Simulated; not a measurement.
# TiInAu2, PBE: a self-consistent calculation at fixed positions

Program: an electronic-structure code (development build), plane waves with its own PAW datasets. The cell is disordered. It was generated, and needn't be a real material.

## Input

Lengths are in Å, energies in eV and positions fractional. Keys for the starting density, mixing and convergence are left out.

```yaml
crystal:
  lattice:
    - [4.43062, -0.469552, -0.425158]
    - [0.042991, 4.695823, 0.934961]
    - [-0.110646, -0.26814, 3.306201]
  atoms:
    - { symbol: Ti, position: [0.366697, 0.977658, 0.975338] }
    - { symbol: In, position: [0.399845, 0.521093, 0.570885] }
    - { symbol: Au, position: [0.884278, 0.27084, 0.773631] }
    - { symbol: Au, position: [0.886697, 0.834759, 0.396964] }
kpoints:
  mp_grid: { grid: [4, 4, 6], shift: [0.5, 0.5, 0.5] }
magnetization:
  spin_polarized: false
scf:
  occupations: { method: cold, width: 0.1054 }
  lower_state_search: "off"
hamiltonian:
  pseudopotentials: { kind: paw }
  xc: pbe
basis:
  ecutwfc: 420
```

## Result

- Free energy: -34395.2972 eV per cell, -8598.8243 eV per atom (its zero depends on the PAW datasets)
- Energy extrapolated to zero smearing: -34395.2970 eV per cell
- Valence electrons: 63
- k-points at the start of the run: 48
- Spin: not polarised

Electrons near each atom are the smooth valence density's integral over a sphere (radii in Å: Ti 1.40, In 1.40, Au 1.40). The spheres may overlap, only waves up to 11 Å⁻¹ are summed, and the values aren't ionic charges.

| Atom | Electrons |
|---|---|
| Ti 1 | 11.01 |
| In 2 | 11.89 |
| Au 3 | 18.14 |
| Au 4 | 18.13 |

Long-wave Fourier components of the smooth valence density, as its integral over the cell times exp(-iG·r), in electrons:

| h k l | d, Å | Re | Im |
|---|---|---|---|
| 0 1 0 | 4.732 | 5.21 | 0.66 |
| 1 0 0 | 4.421 | 8.44 | 7.12 |
| 1 -1 0 | 3.405 | 2.39 | 4.96 |
| 0 0 1 | 3.278 | -7.85 | 9.56 |
| 1 1 0 | 3.080 | 7.24 | -0.66 |
| 0 1 1 | 2.835 | 24.6 | -16.0 |
| 1 0 -1 | 2.780 | -4.43 | -5.73 |
| 0 1 -1 | 2.573 | -6.87 | -2.11 |
| 1 -1 -1 | 2.572 | -8.03 | 7.34 |
| 1 0 1 | 2.507 | -4.47 | -5.40 |
| 0 2 0 | 2.366 | -1.85 | 10.3 |
| 1 1 -1 | 2.254 | -17.0 | -21.8 |
| 1 1 1 | 2.236 | 5.72 | -7.31 |
| 2 0 0 | 2.211 | 3.24 | 26.9 |

This state isn't known to be the ground state.
